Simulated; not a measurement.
# YK3O8V2, r2SCAN: a self-consistent calculation at fixed positions

Program: an electronic-structure code (development build), plane waves with its own PAW datasets. The cell is a known structure type with other elements put in, then strained and with its atoms displaced. It was generated, and needn't be a real material.

## Input

Lengths are in Å, energies in eV and positions fractional. Keys for the starting density, mixing and convergence are left out.

```yaml
crystal:
  lattice:
    - [3.040921, 5.05806, 0.002895]
    - [-2.943592, 5.001867, 0.073071]
    - [-0.090752, 0.056718, 7.57821]
  atoms:
    - { symbol: "Y", position: [0.988598, 0.002333, 0.495985] }
    - { symbol: K, position: [0.666881, 0.687827, 0.68686] }
    - { symbol: K, position: [0.314729, 0.366622, 0.267483] }
    - { symbol: O, position: [0.651188, 0.709009, 0.026026] }
    - { symbol: O, position: [0.354035, 0.320382, 0.983871] }
    - { symbol: O, position: [0.197002, 0.652553, 0.674769] }
    - { symbol: O, position: [0.206744, 0.149948, 0.685018] }
    - { symbol: O, position: [0.666141, 0.164528, 0.624584] }
    - { symbol: O, position: [0.839606, 0.334349, 0.308872] }
    - { symbol: O, position: [0.365117, 0.807582, 0.317889] }
    - { symbol: O, position: [0.824837, 0.802264, 0.330057] }
    - { symbol: V, position: [0.665566, 0.651493, 0.243599] }
    - { symbol: V, position: [0.36287, 0.311785, 0.749885] }
    - { symbol: K, position: [0.988389, 0.989493, 0.007282] }
kpoints:
  mp_grid: { grid: [4, 4, 3], shift: [0.5, 0.0, 0.5] }
magnetization:
  spin_polarized: false
scf:
  occupations: { method: fermi_dirac }
  lower_state_search: "off"
hamiltonian:
  pseudopotentials: { kind: paw }
  xc: r2scan
basis:
  ecutwfc: 500
```

## Result

- Free energy: -18886.4101 eV per cell, -1349.0293 eV per atom (its zero depends on the PAW datasets)
- Energy extrapolated to zero smearing: -18886.4101 eV per cell
- Valence electrons: 112
- k-points at the start of the run: 24
- Spin: not polarised

Electrons near each atom are the smooth valence density's integral over a sphere (radii in Å: Y 1.40, K 1.40, O 0.95, V 1.40). The spheres may overlap, only waves up to 11 Å⁻¹ are summed, and the values aren't ionic charges.

| Atom | Electrons |
|---|---|
| Y 1 | 9.25 |
| K 2 | 7.87 |
| K 3 | 7.97 |
| O 4 | 5.72 |
| O 5 | 5.65 |
| O 6 | 5.70 |
| O 7 | 5.76 |
| O 8 | 5.79 |
| O 9 | 5.83 |
| O 10 | 5.80 |
| O 11 | 5.79 |
| V 12 | 15.32 |
| V 13 | 14.01 |
| K 14 | 7.80 |

Long-wave Fourier components of the smooth valence density, as its integral over the cell times exp(-iG·r), in electrons:

| h k l | d, Å | Re | Im |
|---|---|---|---|
| 0 0 1 | 7.576 | -9.77 | -2.83 |
| 1 0 0 | 5.186 | -7.97 | 1.65 |
| 0 1 0 | 5.098 | -2.52 | 1.86 |
| 1 1 0 | 5.029 | -3.85 | 1.82 |
| 1 0 -1 | 4.305 | -22.8 | 0.37 |
| 0 1 1 | 4.286 | 10.6 | 4.41 |
| 1 0 1 | 4.254 | 10.9 | -5.10 |
| 1 1 1 | 4.220 | -24.0 | -1.03 |
| 0 1 -1 | 4.176 | -21.6 | -5.31 |
| 1 1 -1 | 4.160 | 9.98 | 1.48 |
| 0 0 2 | 3.788 | -22.6 | -5.89 |
| 0 1 2 | 3.083 | 18.9 | -0.71 |
| 1 0 -2 | 3.078 | 15.3 | 1.03 |
| 1 1 2 | 3.048 | 17.1 | 4.75 |

This state isn't known to be the ground state.
